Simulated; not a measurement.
# AgO2Fe, a composed functional +U: a self-consistent calculation at fixed positions

Program: an electronic-structure code (development build), plane waves with its own PAW datasets. The cell is a slab in vacuum. It was generated, and needn't be a real material.

## Input

Lengths are in Å, energies in eV and positions fractional. Keys for the starting density, mixing and convergence are left out.

```yaml
crystal:
  lattice:
    - [6.546103, 0.0, 0.0]
    - [-0.725707, 2.980252, 0.0]
    - [0.0, 0.0, 18.77798916]
  atoms:
    - { symbol: Ag, position: [0.01945, 0.891207, 0.48504298] }
    - { symbol: O, position: [0.352498, 0.012607, 0.45265763] }
    - { symbol: O, position: [0.666022, 0.627124, 0.50036259] }
    - { symbol: Fe, position: [0.547588, 0.067137, 0.54734237] }
kpoints:
  mp_grid: { grid: [3, 6, 1], shift: [0.5, 0.5, 0.0] }
magnetization:
  spin_polarized: true
scf:
  occupations: { method: fermi_dirac }
hamiltonian:
  pseudopotentials: { kind: paw }
  xc: { exchange: r2scan, correlation: pbe }
  hubbard:
    projectors: all-electron-ortho-atomic
    sites: [{ species: Fe, l: d, u_eff: 4.21 }]
efield:
  axis: 3
  dipole_correction: true
basis:
  ecutwfc: 500
```

## Result

- Free energy: -13218.2875 eV per cell, -3304.5719 eV per atom (its zero depends on the PAW datasets)
- Energy extrapolated to zero smearing: -13218.2855 eV per cell
- Valence electrons: 47
- k-points at the start of the run: 9
- Spin: collinear
- Total spin moment of the cell: about 5.0 μB

Electrons near each atom are the smooth valence density's integral over a sphere (radii in Å: Ag 1.40, O 0.95, Fe 1.40). The spheres may overlap, only waves up to 11 Å⁻¹ are summed, and the values aren't ionic charges. The spin moments are the program's own, from other spheres that don't overlap.

| Atom | Electrons | Spin moment, μB |
|---|---|---|
| Ag 1 | 17.87 | 0.05 |
| O 2 | 5.33 | 0.95 |
| O 3 | 5.64 | 0.10 |
| Fe 4 | 15.41 | 3.25 |

Eigenvalues of the Hubbard occupation matrices (spin up; spin down):

- Fe 4 3d: 0.98 0.98 0.99 1.00 1.00; 0.03 0.05 0.11 0.11 0.97

Long-wave Fourier components of the smooth valence density, as its integral over the cell times exp(-iG·r), in electrons:

| h k l | d, Å | Re | Im |
|---|---|---|---|
| 0 0 1 | 18.778 | -45.5 | 1.03 |
| 0 0 2 | 9.389 | 41.2 | -1.79 |
| 1 0 0 | 6.360 | -3.18 | 2.63 |
| 0 0 3 | 6.259 | -34.8 | 2.08 |
| 1 0 1 | 6.024 | -0.30 | -7.14 |
| 1 0 -1 | 6.024 | 5.29 | 1.87 |
| 1 0 2 | 5.266 | 4.62 | 11.2 |
| 1 0 -2 | 5.266 | -5.78 | -5.84 |
| 0 0 4 | 4.694 | 27.2 | -1.87 |
| 1 0 3 | 4.461 | -9.11 | -14.3 |
| 1 0 -3 | 4.461 | 4.74 | 8.92 |
| 1 0 4 | 3.777 | 13.1 | 16.2 |
| 1 0 -4 | 3.777 | -2.52 | -10.9 |
| 0 0 5 | 3.756 | -19.5 | 1.20 |

This state isn't known to be the ground state.
